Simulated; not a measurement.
# GaHGeCa, a composed functional: a self-consistent calculation at fixed positions

Program: an electronic-structure code (development build), plane waves with its own PAW datasets. The cell is strained, with displaced atoms. It was generated, and needn't be a real material.

## Input

Lengths are in Å, energies in eV and positions fractional. Keys for the starting density, mixing and convergence are left out.

```yaml
crystal:
  lattice:
    - [2.103252, 3.629821, -0.025679]
    - [-2.086144, 3.619944, -0.030868]
    - [0.005999, -0.037749, 4.917432]
  atoms:
    - { symbol: Ga, position: [0.690141, 0.671897, 0.56027] }
    - { symbol: H, position: [0.68008, 0.681082, 0.928039] }
    - { symbol: Ge, position: [0.328523, 0.34306, 0.399587] }
    - { symbol: Ca, position: [0.019253, 0.992734, 0.998769] }
kpoints:
  mp_grid: { grid: [5, 5, 4], shift: [0.0, 0.5, 0.0] }
magnetization:
  spin_polarized: false
scf:
  occupations: { method: gaussian, width: 0.0587 }
  lower_state_search: "off"
hamiltonian:
  pseudopotentials: { kind: paw }
  xc:
    exchange: { pbe: { weight: 1.0, kappa: 0.765, mu: 0.2058 } }
    correlation: { pbe: { weight: 1.0, beta: 0.048 } }
basis:
  ecutwfc: 420
```

## Result

- Free energy: -9908.1285 eV per cell, -2477.0321 eV per atom (its zero depends on the PAW datasets)
- Energy extrapolated to zero smearing: -9908.1285 eV per cell
- Valence electrons: 38
- k-points at the start of the run: 51
- Spin: not polarised

Electrons near each atom are the smooth valence density's integral over a sphere (radii in Å: Ga 1.40, H 0.66, Ge 1.40, Ca 1.40). The spheres may overlap, only waves up to 11 Å⁻¹ are summed, and the values aren't ionic charges.

| Atom | Electrons |
|---|---|
| Ga 1 | 12.19 |
| H 2 | 0.66 |
| Ge 3 | 13.06 |
| Ca 4 | 8.41 |

Long-wave Fourier components of the smooth valence density, as its integral over the cell times exp(-iG·r), in electrons:

| h k l | d, Å | Re | Im |
|---|---|---|---|
| 0 0 1 | 4.917 | -11.6 | -2.55 |
| 1 0 0 | 3.635 | -2.76 | -0.27 |
| 1 1 0 | 3.624 | -5.68 | 0.79 |
| 0 1 0 | 3.620 | -4.58 | 0.85 |
| 1 1 -1 | 2.939 | 6.35 | -1.71 |
| 1 0 -1 | 2.931 | 20.2 | -2.42 |
| 0 1 -1 | 2.929 | 21.3 | -1.57 |
| 1 0 1 | 2.915 | 3.51 | 0.32 |
| 0 1 1 | 2.901 | 5.41 | 1.37 |
| 1 1 1 | 2.896 | 21.6 | -0.94 |
| 0 0 2 | 2.458 | 13.5 | 3.08 |
| 2 1 0 | 2.097 | 18.5 | -3.19 |
| 1 -1 0 | 2.095 | 18.9 | -0.77 |
| 1 2 0 | 2.089 | 18.7 | -2.45 |

This state isn't known to be the ground state.
